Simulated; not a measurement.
# H2Er, PBE: a self-consistent calculation at fixed positions

Program: an electronic-structure code (development build), plane waves with its own PAW datasets. The cell is a known structure type with other elements put in, at an estimated volume. It was generated, and needn't be a real material.

## Input

Lengths are in Å, energies in eV and positions fractional. Keys for the starting density, mixing and convergence are left out.

```yaml
crystal:
  lattice:
    - [0.0, 2.639244, 2.639244]
    - [2.639244, 0.0, 2.639244]
    - [2.639244, 2.639244, 0.0]
  atoms:
    - { symbol: H, position: [0.25, 0.25, 0.25] }
    - { symbol: H, position: [0.75, 0.75, 0.75] }
    - { symbol: Er, position: [0.0, 0.0, 0.0] }
kpoints:
  mp_grid: { grid: [6, 6, 6], shift: [0.0, 0.0, 0.0] }
magnetization:
  spin_polarized: false
scf:
  occupations: { method: fermi_dirac, width: 0.0311 }
  lower_state_search: "off"
hamiltonian:
  pseudopotentials: { kind: paw }
  xc: pbe
basis:
  ecutwfc: 420
```

## Result

- Free energy: -12119.3511 eV per cell, -4039.7837 eV per atom (its zero depends on the PAW datasets)
- Energy extrapolated to zero smearing: -12119.2956 eV per cell
- Valence electrons: 24
- k-points at the start of the run: 16
- Spin: not polarised

Electrons near each atom are the smooth valence density's integral over a sphere (radii in Å: H 0.66, Er 1.40). The spheres may overlap, only waves up to 11 Å⁻¹ are summed, and the values aren't ionic charges.

| Atom | Electrons |
|---|---|
| H 1 | 0.68 |
| H 2 | 0.68 |
| Er 3 | 20.00 |

Long-wave Fourier components of the smooth valence density, as its integral over the cell times exp(-iG·r), in electrons:

| h k l | d, Å | Re | Im |
|---|---|---|---|
| 0 0 1 | 3.047 | 14.7 | 0.00 |
| 0 1 0 | 3.047 | 14.7 | 0.00 |
| 1 0 0 | 3.047 | 14.7 | 0.00 |
| 1 1 1 | 3.047 | 14.7 | 0.00 |
| 0 1 1 | 2.639 | 11.9 | 0.00 |
| 1 0 1 | 2.639 | 11.9 | 0.00 |
| 1 1 0 | 2.639 | 11.9 | 0.00 |
| 0 1 -1 | 1.866 | 10.3 | 0.00 |
| 1 0 -1 | 1.866 | 10.3 | 0.00 |
| 1 1 2 | 1.866 | 10.3 | 0.00 |
| 1 2 1 | 1.866 | 10.3 | 0.00 |
| 1 -1 0 | 1.866 | 10.3 | 0.00 |
| 2 1 1 | 1.866 | 10.3 | 0.00 |
| 0 1 2 | 1.591 | 7.45 | 0.00 |

This state isn't known to be the ground state.
